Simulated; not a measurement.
# PdCs2Cl6, a composed functional: a self-consistent calculation at fixed positions

Program: an electronic-structure code (development build), plane waves with its own PAW datasets. The cell is a known structure type with other elements put in, at an estimated volume. It was generated, and needn't be a real material.

## Input

Lengths are in Å, energies in eV and positions fractional. Keys for the starting density, mixing and convergence are left out.

```yaml
crystal:
  lattice:
    - [0.0, 4.781589, 4.781589]
    - [4.781589, 0.0, 4.781589]
    - [4.781589, 4.781589, 0.0]
  atoms:
    - { symbol: Pd, position: [0.0, 0.0, 0.0] }
    - { symbol: Cs, position: [0.25, 0.25, 0.25] }
    - { symbol: Cs, position: [0.75, 0.75, 0.75] }
    - { symbol: Cl, position: [0.75, 0.25, 0.25] }
    - { symbol: Cl, position: [0.25, 0.75, 0.25] }
    - { symbol: Cl, position: [0.25, 0.75, 0.75] }
    - { symbol: Cl, position: [0.75, 0.25, 0.75] }
    - { symbol: Cl, position: [0.25, 0.25, 0.75] }
    - { symbol: Cl, position: [0.75, 0.75, 0.25] }
kpoints:
  mp_grid: { grid: [2, 2, 2], shift: [0, 0, 0] }
magnetization:
  spin_polarized: false
scf:
  occupations: { method: fermi_dirac }
hamiltonian:
  pseudopotentials: { kind: paw }
  xc:
    exchange: pbe
    correlation: pbe
    exx: { coeff: 0.482, omega: 0.196 }
basis:
  ecutwfc: 420
```

## Result

The hybrid ran on the mesh above. Its free energy and density were then corrected to a 3×3×3 mesh, by adding the change that a PBE run showed between the two meshes.

- Free energy: -24833.1086 eV per cell, -2759.2343 eV per atom (its zero depends on the PAW datasets)
- Valence electrons: 78
- k-points at the start of the run: 3
- Spin: not polarised

Electrons near each atom are the smooth valence density's integral over a sphere (radii in Å: Pd 1.40, Cs 1.40, Cl 1.28). The spheres may overlap, only waves up to 11 Å⁻¹ are summed, and the values aren't ionic charges.

| Atom | Electrons |
|---|---|
| Pd 1 | 17.23 |
| Cs 2 | 6.74 |
| Cs 3 | 6.74 |
| Cl 4 | 6.22 |
| Cl 5 | 6.22 |
| Cl 6 | 6.22 |
| Cl 7 | 6.22 |
| Cl 8 | 6.22 |
| Cl 9 | 6.22 |

Long-wave Fourier components of the smooth valence density, as its integral over the cell times exp(-iG·r), in electrons:

| h k l | d, Å | Re | Im |
|---|---|---|---|
| 0 0 1 | 5.521 | 15.5 | 0.00 |
| 0 1 0 | 5.521 | 15.5 | 0.00 |
| 1 0 0 | 5.521 | 15.5 | 0.00 |
| 1 1 1 | 5.521 | 15.5 | 0.00 |
| 0 1 1 | 4.782 | 14.0 | 0.00 |
| 1 0 1 | 4.782 | 14.0 | 0.00 |
| 1 1 0 | 4.782 | 14.0 | 0.00 |
| 0 1 -1 | 3.381 | 11.5 | 0.00 |
| 1 0 -1 | 3.381 | 11.5 | 0.00 |
| 1 1 2 | 3.381 | 11.5 | 0.00 |
| 1 2 1 | 3.381 | 11.5 | 0.00 |
| 1 -1 0 | 3.381 | 11.5 | 0.00 |
| 2 1 1 | 3.381 | 11.5 | 0.00 |
| 0 1 2 | 2.883 | 11.1 | 0.00 |

This state isn't known to be the ground state.
